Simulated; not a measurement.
# NiCa2N2, PBE: a self-consistent calculation at fixed positions

Program: an electronic-structure code (development build), plane waves with its own PAW datasets. The cell is strained, with displaced atoms. It was generated, and needn't be a real material.

## Input

Lengths are in Å, energies in eV and positions fractional. Keys for the starting density, mixing and convergence are left out.

```yaml
crystal:
  lattice:
    - [-0.022172, 3.727352, 0.006774]
    - [3.566063, -0.022172, 0.069353]
    - [1.653564, 1.841027, -6.070558]
  atoms:
    - { symbol: Ni, position: [0.991974, 0.995337, 0.018107] }
    - { symbol: Ca, position: [0.308204, 0.351052, 0.320979] }
    - { symbol: Ca, position: [0.641749, 0.665017, 0.685587] }
    - { symbol: "N", position: [0.151808, 0.093064, 0.70292] }
    - { symbol: "N", position: [0.820971, 0.823034, 0.268833] }
kpoints:
  mp_grid: { grid: [5, 5, 3], shift: [0.5, 0.5, 0.5] }
magnetization:
  spin_polarized: false
scf:
  occupations: { method: fermi_dirac }
  lower_state_search: "off"
hamiltonian:
  pseudopotentials: { kind: paw }
  xc: pbe
basis:
  ecutwfc: 420
```

## Result

- Free energy: -10243.6094 eV per cell, -2048.7219 eV per atom (its zero depends on the PAW datasets)
- Energy extrapolated to zero smearing: -10243.5343 eV per cell
- Valence electrons: 48
- k-points at the start of the run: 38
- Spin: not polarised

Electrons near each atom are the smooth valence density's integral over a sphere (radii in Å: Ni 1.38, Ca 1.40, N 1.02). The spheres may overlap, only waves up to 11 Å⁻¹ are summed, and the values aren't ionic charges.

| Atom | Electrons |
|---|---|
| Ni 1 | 18.67 |
| Ca 2 | 8.60 |
| Ca 3 | 8.55 |
| N 4 | 4.72 |
| N 5 | 5.09 |

Long-wave Fourier components of the smooth valence density, as its integral over the cell times exp(-iG·r), in electrons:

| h k l | d, Å | Re | Im |
|---|---|---|---|
| 0 0 1 | 6.105 | 7.72 | -1.86 |
| 1 0 0 | 3.569 | 12.2 | 0.01 |
| 1 0 1 | 3.561 | 12.8 | -0.91 |
| 0 1 0 | 3.457 | 12.4 | 2.06 |
| 0 1 1 | 3.386 | 11.9 | 0.86 |
| 0 0 2 | 3.053 | -0.58 | -4.02 |
| 1 0 -1 | 2.754 | 17.0 | 3.99 |
| 1 0 2 | 2.743 | 17.9 | -2.47 |
| 0 1 -1 | 2.734 | 17.6 | 0.57 |
| 0 1 2 | 2.631 | 17.3 | -5.81 |
| 1 -1 0 | 2.592 | 27.8 | 1.23 |
| 1 1 1 | 2.560 | 27.3 | 2.94 |
| 1 -1 1 | 2.408 | 8.46 | -1.73 |
| 1 1 0 | 2.387 | 6.11 | -0.08 |

This state isn't known to be the ground state.
